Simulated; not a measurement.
# La4CuLiO8, PBE: a self-consistent calculation at fixed positions

Program: an electronic-structure code (development build), plane waves with its own PAW datasets. The cell is a slab in vacuum. It was generated, and needn't be a real material.

## Input

Lengths are in Å, energies in eV and positions fractional. Keys for the starting density, mixing and convergence are left out.

```yaml
crystal:
  lattice:
    - [7.154696, 0.0, 0.0]
    - [-2.049495, -4.792148, 0.0]
    - [0.0, 0.0, 19.88229011]
  atoms:
    - { symbol: La, position: [0.726184, 0.353885, 0.59673735] }
    - { symbol: La, position: [0.261002, 0.678388, 0.59482232] }
    - { symbol: La, position: [0.743074, 0.896619, 0.45665989] }
    - { symbol: La, position: [0.278404, 0.188775, 0.47086098] }
    - { symbol: Cu, position: [0.000977, 0.02156, 0.59328407] }
    - { symbol: Li, position: [0.030118, 0.519967, 0.45835348] }
    - { symbol: O, position: [0.986668, 0.758787, 0.53121179] }
    - { symbol: O, position: [0.984378, 0.263601, 0.40099232] }
    - { symbol: O, position: [0.000445, 0.251304, 0.53042953] }
    - { symbol: O, position: [0.017092, 0.792886, 0.40198569] }
    - { symbol: O, position: [0.348759, 0.214179, 0.59601961] }
    - { symbol: O, position: [0.625142, 0.837195, 0.59900768] }
    - { symbol: O, position: [0.368001, 0.71913, 0.47179778] }
    - { symbol: O, position: [0.629463, 0.325141, 0.46377597] }
kpoints:
  mp_grid: { grid: [3, 4, 1], shift: [0.5, 0.5, 0.0] }
magnetization:
  spin_polarized: false
scf:
  occupations: { method: fermi_dirac }
hamiltonian:
  pseudopotentials: { kind: paw }
  xc: pbe
basis:
  ecutwfc: 420
efield:
  axis: 3
  dipole_correction: true
```

## Result

- Free energy: -36378.4555 eV per cell, -2598.4611 eV per atom (its zero depends on the PAW datasets)
- Energy extrapolated to zero smearing: -36378.3278 eV per cell
- Valence electrons: 114
- k-points at the start of the run: 6
- Spin: not polarised

Electrons near each atom are the smooth valence density's integral over a sphere (radii in Å: La 1.40, Cu 1.40, Li 1.40, O 0.95). The spheres may overlap, only waves up to 11 Å⁻¹ are summed, and the values aren't ionic charges.

| Atom | Electrons |
|---|---|
| La 1 | 8.18 |
| La 2 | 8.24 |
| La 3 | 8.24 |
| La 4 | 8.26 |
| Cu 5 | 19.52 |
| Li 6 | 4.63 |
| O 7 | 5.70 |
| O 8 | 5.48 |
| O 9 | 5.78 |
| O 10 | 5.41 |
| O 11 | 5.57 |
| O 12 | 5.55 |
| O 13 | 5.57 |
| O 14 | 5.55 |

Long-wave Fourier components of the smooth valence density, as the integral over the cell of the density times exp(-iG·r), in electrons:

| h k l | d, Å | Re | Im |
|---|---|---|---|
| 0 0 1 | 19.882 | -100 | 16.6 |
| 0 0 2 | 9.941 | 63.9 | -25.1 |
| 0 0 3 | 6.627 | -20.6 | 21.7 |
| 1 0 0 | 6.578 | 24.3 | -0.85 |
| 1 0 1 | 6.245 | -19.7 | 2.12 |
| 1 0 -1 | 6.245 | -21.6 | -0.16 |
| 1 0 2 | 5.486 | 9.27 | -4.77 |
| 1 0 -2 | 5.486 | 12.8 | 2.16 |
| 0 0 4 | 4.971 | -14.3 | -8.73 |
| 1 -1 0 | 4.897 | 13.9 | 3.34 |
| 0 1 0 | 4.792 | 17.1 | -3.84 |
| 1 -1 1 | 4.755 | -12.5 | 2.99 |
| 1 -1 -1 | 4.755 | -11.3 | -8.70 |
| 1 0 3 | 4.669 | 2.95 | 8.93 |

This state isn't known to be the ground state.
